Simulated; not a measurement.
# Ga2Cu, r2SCAN: a self-consistent calculation at fixed positions

Program: an electronic-structure code (development build), plane waves with its own PAW datasets. The cell matches entry 1524302 of the Crystallography Open Database, at 0.983 times its volume per atom.

## Input

Lengths are in Å, energies in eV and positions fractional. Keys for the starting density, mixing and convergence are left out.

```yaml
crystal:
  lattice:
    - [2.813965, 0.0, 0.0]
    - [0.0, 2.813965, 0.0]
    - [0.0, 0.0, 5.805916]
  atoms:
    - { symbol: Ga, position: [0.5, 0.5, 0.295] }
    - { symbol: Ga, position: [0.5, 0.5, 0.705] }
    - { symbol: Cu, position: [0.0, 0.0, 0.0] }
kpoints:
  mp_grid: { grid: [6, 6, 3], shift: [0.0, 0.0, 0.0] }
magnetization:
  spin_polarized: false
scf:
  occupations: { method: methfessel_paxton, width: 0.0446 }
  lower_state_search: "off"
hamiltonian:
  pseudopotentials: { kind: paw }
  xc: r2scan
basis:
  ecutwfc: 500
```

## Result

- Free energy: -14211.9184 eV per cell, -4737.3061 eV per atom (its zero depends on the PAW datasets)
- Energy extrapolated to zero smearing: -14211.9181 eV per cell
- Valence electrons: 45
- k-points at the start of the run: 20
- Spin: not polarised

Electrons near each atom are the smooth valence density's integral over a sphere (radii in Å: Ga 1.40, Cu 1.40). The spheres may overlap, only waves up to 11 Å⁻¹ are summed, and the values aren't ionic charges.

| Atom | Electrons |
|---|---|
| Ga 1 | 12.16 |
| Ga 2 | 12.16 |
| Cu 3 | 18.74 |

Long-wave Fourier components of the smooth valence density, as its integral over the cell times exp(-iG·r), in electrons:

| h k l | d, Å | Re | Im |
|---|---|---|---|
| 0 0 1 | 5.806 | 11.1 | 0.00 |
| 0 0 2 | 2.903 | -0.65 | 0.00 |
| 0 1 0 | 2.814 | -3.39 | 0.00 |
| 1 0 0 | 2.814 | -3.39 | 0.00 |
| 0 1 1 | 2.532 | 18.0 | 0.00 |
| 0 1 -1 | 2.532 | 18.0 | 0.00 |
| 1 0 1 | 2.532 | 18.0 | 0.00 |
| 1 0 -1 | 2.532 | 18.0 | 0.00 |
| 0 1 2 | 2.021 | 23.2 | 0.00 |
| 0 1 -2 | 2.021 | 23.2 | 0.00 |
| 1 0 2 | 2.021 | 23.2 | 0.00 |
| 1 0 -2 | 2.021 | 23.2 | 0.00 |
| 1 1 0 | 1.990 | 25.1 | 0.00 |
| 1 -1 0 | 1.990 | 25.1 | 0.00 |

This state isn't known to be the ground state.
